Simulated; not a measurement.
# Ge24Ta12, r2SCAN: a self-consistent calculation at fixed positions

Program: an electronic-structure code (development build), plane waves with its own PAW datasets. The cell is a slab in vacuum. It was generated, and needn't be a real material.

## Input

Lengths are in Å, energies in eV and positions fractional. Keys for the starting density, mixing and convergence are left out.

```yaml
crystal:
  lattice:
    - [4.982153, 0.0, 0.0]
    - [2.309815, 4.410489, 0.0]
    - [0.0, 0.0, 42.23147986]
  atoms:
    - { symbol: Ge, position: [0.177665, 0.161778, 0.20370727] }
    - { symbol: Ge, position: [0.171144, 0.197729, 0.35821788] }
    - { symbol: Ge, position: [0.210045, 0.1568, 0.52624651] }
    - { symbol: Ge, position: [0.234332, 0.139929, 0.68272078] }
    - { symbol: Ge, position: [0.846371, 0.337948, 0.25130525] }
    - { symbol: Ge, position: [0.904708, 0.282271, 0.41885752] }
    - { symbol: Ge, position: [0.901296, 0.296139, 0.58130745] }
    - { symbol: Ge, position: [0.890076, 0.319387, 0.74546433] }
    - { symbol: Ge, position: [0.689764, 0.134982, 0.30866859] }
    - { symbol: Ge, position: [0.680366, 0.164772, 0.46907018] }
    - { symbol: Ge, position: [0.743749, 0.104287, 0.63631546] }
    - { symbol: Ge, position: [0.739341, 0.124084, 0.79711666] }
    - { symbol: Ge, position: [0.818225, 0.798391, 0.20366845] }
    - { symbol: Ge, position: [0.821917, 0.834863, 0.35827257] }
    - { symbol: Ge, position: [0.910153, 0.804964, 0.52733949] }
    - { symbol: Ge, position: [0.894493, 0.828857, 0.68472943] }
    - { symbol: Ge, position: [0.197823, 0.634964, 0.25775903] }
    - { symbol: Ge, position: [0.242937, 0.684515, 0.41362374] }
    - { symbol: Ge, position: [0.171538, 0.693164, 0.57558408] }
    - { symbol: Ge, position: [0.23248, 0.628675, 0.73968275] }
    - { symbol: Ge, position: [0.343992, 0.80604, 0.3106199] }
    - { symbol: Ge, position: [0.337525, 0.805903, 0.4739458] }
    - { symbol: Ge, position: [0.376093, 0.794499, 0.62614078] }
    - { symbol: Ge, position: [0.421028, 0.785377, 0.79872834] }
    - { symbol: Ta, position: [0.493067, 0.479676, 0.20127166] }
    - { symbol: Ta, position: [0.535043, 0.460609, 0.36429763] }
    - { symbol: Ta, position: [0.530573, 0.505541, 0.52789347] }
    - { symbol: Ta, position: [0.533735, 0.467052, 0.68959888] }
    - { symbol: Ta, position: [0.498041, 0.977589, 0.25552896] }
    - { symbol: Ta, position: [0.527572, 0.025278, 0.4144953] }
    - { symbol: Ta, position: [0.599504, 0.955729, 0.58042442] }
    - { symbol: Ta, position: [0.547083, 0.990472, 0.73858712] }
    - { symbol: Ta, position: [0.012845, 0.478524, 0.30624181] }
    - { symbol: Ta, position: [0.986931, 0.539483, 0.46857353] }
    - { symbol: Ta, position: [0.056585, 0.490737, 0.6332103] }
    - { symbol: Ta, position: [0.052782, 0.415795, 0.79384743] }
kpoints:
  mp_grid: { grid: [4, 4, 1], shift: [0.5, 0.0, 0.0] }
magnetization:
  spin_polarized: false
scf:
  occupations: { method: fermi_dirac, width: 0.1316 }
  lower_state_search: "off"
hamiltonian:
  pseudopotentials: { kind: paw }
  xc: r2scan
efield:
  axis: 3
  dipole_correction: true
basis:
  ecutwfc: 500
```

## Result

- Free energy: -222597.3866 eV per cell, -6183.2607 eV per atom (its zero depends on the PAW datasets)
- Energy extrapolated to zero smearing: -222596.9389 eV per cell
- Valence electrons: 492
- k-points at the start of the run: 8
- Spin: not polarised

Electrons near each atom are the smooth valence density's integral over a sphere (radii in Å: Ge 1.40, Ta 1.40). The spheres may overlap, only waves up to 11 Å⁻¹ are summed, and the values aren't ionic charges.

| Atom | Electrons |
|---|---|
| Ge 1 | 13.09 |
| Ge 2 | 13.22 |
| Ge 3 | 13.07 |
| Ge 4 | 13.16 |
| Ge 5 | 13.24 |
| Ge 6 | 13.24 |
| Ge 7 | 13.17 |
| Ge 8 | 13.31 |
| Ge 9 | 13.15 |
| Ge 10 | 13.12 |
| Ge 11 | 13.24 |
| Ge 12 | 12.98 |
| Ge 13 | 12.98 |
| Ge 14 | 13.21 |
| Ge 15 | 13.28 |
| Ge 16 | 13.24 |
| Ge 17 | 13.23 |
| Ge 18 | 13.19 |
| Ge 19 | 13.45 |
| Ge 20 | 13.14 |
| Ge 21 | 13.17 |
| Ge 22 | 13.13 |
| Ge 23 | 13.20 |
| Ge 24 | 12.85 |
| Ta 25 | 11.04 |
| Ta 26 | 11.24 |
| Ta 27 | 11.18 |
| Ta 28 | 11.16 |
| Ta 29 | 11.26 |
| Ta 30 | 11.15 |
| Ta 31 | 11.31 |
| Ta 32 | 11.02 |
| Ta 33 | 11.29 |
| Ta 34 | 11.13 |
| Ta 35 | 11.29 |
| Ta 36 | 11.18 |

Long-wave Fourier components of the smooth valence density, as its integral over the cell times exp(-iG·r), in electrons:

| h k l | d, Å | Re | Im |
|---|---|---|---|
| 0 0 1 | 42.231 | -216 | -3.68 |
| 0 0 2 | 21.116 | -99.2 | -2.30 |
| 0 0 3 | 14.077 | 16.7 | 7.59 |
| 0 0 4 | 10.558 | 57.2 | -4.33 |
| 0 0 5 | 8.446 | 36.9 | 0.84 |
| 0 0 6 | 7.039 | -15.5 | -1.16 |
| 0 0 7 | 6.033 | -38.4 | -0.41 |
| 0 0 8 | 5.279 | -23.8 | 2.88 |
| 0 0 9 | 4.692 | 26.4 | -0.03 |
| 1 0 0 | 4.413 | 12.2 | -3.08 |
| 0 1 0 | 4.410 | 10.9 | 2.56 |
| 1 0 1 | 4.390 | -11.9 | 7.10 |
| 1 0 -1 | 4.390 | -8.34 | 2.28 |
| 0 1 1 | 4.387 | -10.6 | -1.07 |

This state isn't known to be the ground state.
